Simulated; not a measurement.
# F6MoCs2, r2SCAN: a self-consistent calculation at fixed positions

Program: an electronic-structure code (development build), plane waves with its own PAW datasets. The cell is a known structure type with other elements put in, at an estimated volume. It was generated, and needn't be a real material.

## Input

Lengths are in Å, energies in eV and positions fractional. Keys for the starting density, mixing and convergence are left out.

```yaml
crystal:
  lattice:
    - [0.0, 4.554503, 4.554503]
    - [4.554503, 0.0, 4.554503]
    - [4.554503, 4.554503, 0.0]
  atoms:
    - { symbol: F, position: [0.808, 0.192, 0.192] }
    - { symbol: F, position: [0.192, 0.808, 0.192] }
    - { symbol: F, position: [0.192, 0.808, 0.808] }
    - { symbol: F, position: [0.808, 0.192, 0.808] }
    - { symbol: F, position: [0.192, 0.192, 0.808] }
    - { symbol: F, position: [0.808, 0.808, 0.192] }
    - { symbol: Mo, position: [0.0, 0.0, 0.0] }
    - { symbol: Cs, position: [0.25, 0.25, 0.25] }
    - { symbol: Cs, position: [0.75, 0.75, 0.75] }
kpoints:
  mp_grid: { grid: [4, 4, 4], shift: [0.0, 0.0, 0.0] }
magnetization:
  spin_polarized: false
scf:
  occupations: { method: methfessel_paxton, width: 0.0145 }
  lower_state_search: "off"
hamiltonian:
  pseudopotentials: { kind: paw }
  xc: r2scan
basis:
  ecutwfc: 500
```

## Result

- Free energy: -21201.5030 eV per cell, -2355.7226 eV per atom (its zero depends on the PAW datasets)
- Energy extrapolated to zero smearing: -21201.5029 eV per cell
- Valence electrons: 74
- k-points at the start of the run: 8
- Spin: not polarised

Electrons near each atom are the smooth valence density's integral over a sphere (radii in Å: F 0.96, Mo 1.40, Cs 1.40). The spheres may overlap, only waves up to 11 Å⁻¹ are summed, and the values aren't ionic charges.

| Atom | Electrons |
|---|---|
| F 1 | 6.90 |
| F 2 | 6.90 |
| F 3 | 6.90 |
| F 4 | 6.90 |
| F 5 | 6.90 |
| F 6 | 6.90 |
| Mo 7 | 16.21 |
| Cs 8 | 6.68 |
| Cs 9 | 6.68 |

Long-wave Fourier components of the smooth valence density, as its integral over the cell times exp(-iG·r), in electrons:

| h k l | d, Å | Re | Im |
|---|---|---|---|
| 0 0 1 | 5.259 | 25.0 | 0.00 |
| 0 1 0 | 5.259 | 25.0 | 0.00 |
| 1 0 0 | 5.259 | 25.0 | 0.00 |
| 1 1 1 | 5.259 | 25.0 | 0.00 |
| 0 1 1 | 4.554 | 15.7 | 0.00 |
| 1 0 1 | 4.554 | 15.7 | 0.00 |
| 1 1 0 | 4.554 | 15.7 | 0.00 |
| 0 1 -1 | 3.220 | 9.34 | 0.00 |
| 1 0 -1 | 3.220 | 9.34 | 0.00 |
| 1 1 2 | 3.220 | 9.34 | 0.00 |
| 1 2 1 | 3.220 | 9.34 | 0.00 |
| 1 -1 0 | 3.220 | 9.34 | 0.00 |
| 2 1 1 | 3.220 | 9.34 | 0.00 |
| 0 1 2 | 2.747 | 5.14 | 0.00 |

This state isn't known to be the ground state.
